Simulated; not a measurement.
# O8V4, PBE: a self-consistent calculation at fixed positions

Program: an electronic-structure code (development build), plane waves with its own PAW datasets. The cell is strained, with displaced atoms. It was generated, and needn't be a real material.

## Input

Lengths are in Å, energies in eV and positions fractional. Keys for the starting density, mixing and convergence are left out.

```yaml
crystal:
  lattice:
    - [4.58761106, 2.90624182, -0.02290375]
    - [4.59273673, -2.91432033, -0.03467309]
    - [0.05271215, -0.00927634, -4.63454913]
  atoms:
    - { symbol: O, position: [0.11885747, 0.11900652, 0.21574278] }
    - { symbol: O, position: [0.8728818, 0.87519202, 0.78210883] }
    - { symbol: V, position: [0.2634159, 0.7407931, 0.99298359] }
    - { symbol: V, position: [0.73537151, 0.26086128, 0.00326261] }
    - { symbol: V, position: [0.23953958, 0.24524955, 0.4884527] }
    - { symbol: V, position: [0.75341707, 0.75899272, 0.50089766] }
    - { symbol: O, position: [0.36761661, 0.90188252, 0.69083574] }
    - { symbol: O, position: [0.09789971, 0.62939649, 0.30338828] }
    - { symbol: O, position: [0.62810946, 0.1033776, 0.30891394] }
    - { symbol: O, position: [0.90377654, 0.37381146, 0.69185352] }
    - { symbol: O, position: [0.60477512, 0.60470192, 0.20404376] }
    - { symbol: O, position: [0.39011532, 0.39482617, 0.79403075] }
kpoints:
  mp_grid: { grid: [4, 4, 4], shift: [0.0, 0.0, 0.0] }
magnetization:
  spin_polarized: false
scf:
  occupations: { method: tetrahedron }
  lower_state_search: "off"
hamiltonian:
  pseudopotentials: { kind: paw }
  xc: pbe
basis:
  ecutwfc: 420
```

## Result

- Free energy: -16196.2474 eV per cell, -1349.6873 eV per atom (its zero depends on the PAW datasets)
- Valence electrons: 100
- k-points at the start of the run: 36
- Spin: not polarised

Electrons near each atom are the smooth valence density's integral over a sphere (radii in Å: O 0.95, V 1.40). The spheres may overlap, only waves up to 11 Å⁻¹ are summed, and the values aren't ionic charges.

| Atom | Electrons |
|---|---|
| O 1 | 5.73 |
| O 2 | 5.72 |
| V 3 | 13.04 |
| V 4 | 12.98 |
| V 5 | 13.51 |
| V 6 | 13.52 |
| O 7 | 5.72 |
| O 8 | 5.70 |
| O 9 | 5.73 |
| O 10 | 5.70 |
| O 11 | 5.70 |
| O 12 | 5.69 |

Long-wave Fourier components of the smooth valence density, as its integral over the cell times exp(-iG·r), in electrons:

| h k l | d, Å | Re | Im |
|---|---|---|---|
| 0 1 0 | 4.919 | 0.00 | 0.05 |
| 1 0 0 | 4.912 | -0.17 | -0.07 |
| 0 0 1 | 4.634 | -2.33 | -0.46 |
| 1 1 0 | 4.590 | -0.01 | -0.12 |
| 0 1 1 | 3.395 | -4.07 | 0.02 |
| 1 0 1 | 3.381 | -2.94 | -0.14 |
| 1 0 -1 | 3.361 | -3.84 | -0.01 |
| 0 1 -1 | 3.352 | -2.22 | 0.20 |
| 1 1 1 | 3.290 | 35.5 | 0.22 |
| 1 1 -1 | 3.233 | 36.2 | 0.08 |
| 1 -1 0 | 2.910 | 0.47 | 0.32 |
| 1 2 0 | 2.710 | -5.72 | -0.23 |
| 2 1 0 | 2.706 | -7.62 | -0.47 |
| 1 -1 -1 | 2.469 | -18.6 | 0.03 |

This state isn't known to be the ground state.
